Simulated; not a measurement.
# Sr2SbMnO6, r2SCAN0: a self-consistent calculation at fixed positions

Program: an electronic-structure code (development build), plane waves with its own PAW datasets. The cell matches entry 2101591 of the Crystallography Open Database, at 1.010 times its volume per atom. It carries a charge of +1 e.

## Input

Lengths are in Å, energies in eV and positions fractional. Keys for the starting density, mixing and convergence are left out.

```yaml
crystal:
  lattice:
    - [0.0, 5.543436, 0.0]
    - [5.543436, 0.0, 0.0]
    - [2.771718, 2.771718, -4.032183]
  atoms:
    - { symbol: Sr, position: [0.258, 0.758, 0.484] }
    - { symbol: Sr, position: [0.758, 0.258, 0.484] }
    - { symbol: Sb, position: [0.001, 0.001, 0.998] }
    - { symbol: Mn, position: [0.496, 0.496, 0.008] }
    - { symbol: O, position: [0.767, 0.767, 0.466] }
    - { symbol: O, position: [0.232, 0.232, 0.536] }
    - { symbol: O, position: [0.263, 0.263, 0.956] }
    - { symbol: O, position: [0.263, 0.781, 0.956] }
    - { symbol: O, position: [0.781, 0.781, 0.956] }
    - { symbol: O, position: [0.781, 0.263, 0.956] }
kpoints:
  mp_grid: { grid: [2, 2, 3], shift: [0, 0, 0] }
magnetization:
  spin_polarized: false
scf:
  occupations: { method: fermi_dirac }
hamiltonian:
  pseudopotentials: { kind: paw }
  xc: r2scan0
total_charge: 1
basis:
  ecutwfc: 500
```

## Result

The hybrid ran on the mesh above. Its free energy and density were then corrected to a 4×4×5 mesh, by adding the change that an r2SCAN run showed between the two meshes.

- Free energy: -20933.5791 eV per cell, -2093.3579 eV per atom (its zero depends on the PAW datasets)
- Valence electrons: 85
- k-points at the start of the run: 6
- Spin: not polarised

Electrons near each atom are the smooth valence density's integral over a sphere (radii in Å: Sr 1.40, Sb 1.40, Mn 1.40, O 0.95). The spheres may overlap, only waves up to 11 Å⁻¹ are summed, and the values aren't ionic charges.

| Atom | Electrons |
|---|---|
| Sr 1 | 7.96 |
| Sr 2 | 7.96 |
| Sb 3 | 14.72 |
| Mn 4 | 14.31 |
| O 5 | 5.77 |
| O 6 | 5.77 |
| O 7 | 5.76 |
| O 8 | 5.78 |
| O 9 | 5.77 |
| O 10 | 5.78 |

Long-wave Fourier components of the smooth valence density, as the integral over the cell of the density times exp(-iG·r), in electrons:

| h k l | d, Å | Re | Im |
|---|---|---|---|
| 0 1 0 | 4.568 | 1.40 | -0.51 |
| 0 1 1 | 4.568 | 1.43 | 0.52 |
| 1 0 0 | 4.568 | 1.40 | -0.51 |
| 1 0 1 | 4.568 | 1.43 | 0.52 |
| 0 0 1 | 4.032 | 19.7 | 4.08 |
| 1 1 1 | 3.920 | 20.3 | 0.00 |
| 1 -1 0 | 3.920 | 20.1 | 0.00 |
| 1 1 0 | 2.811 | 18.1 | -0.51 |
| 1 1 2 | 2.811 | 17.9 | 0.50 |
| 1 -1 1 | 2.811 | 17.9 | 0.48 |
| 1 -1 -1 | 2.811 | 17.9 | -0.48 |
| 0 2 1 | 2.772 | 17.6 | -0.01 |
| 2 0 1 | 2.772 | 17.6 | -0.01 |
| 0 1 2 | 2.419 | -3.10 | 1.18 |

This state isn't known to be the ground state. Spin polarisation was switched off, and a magnetic state may lie much lower.
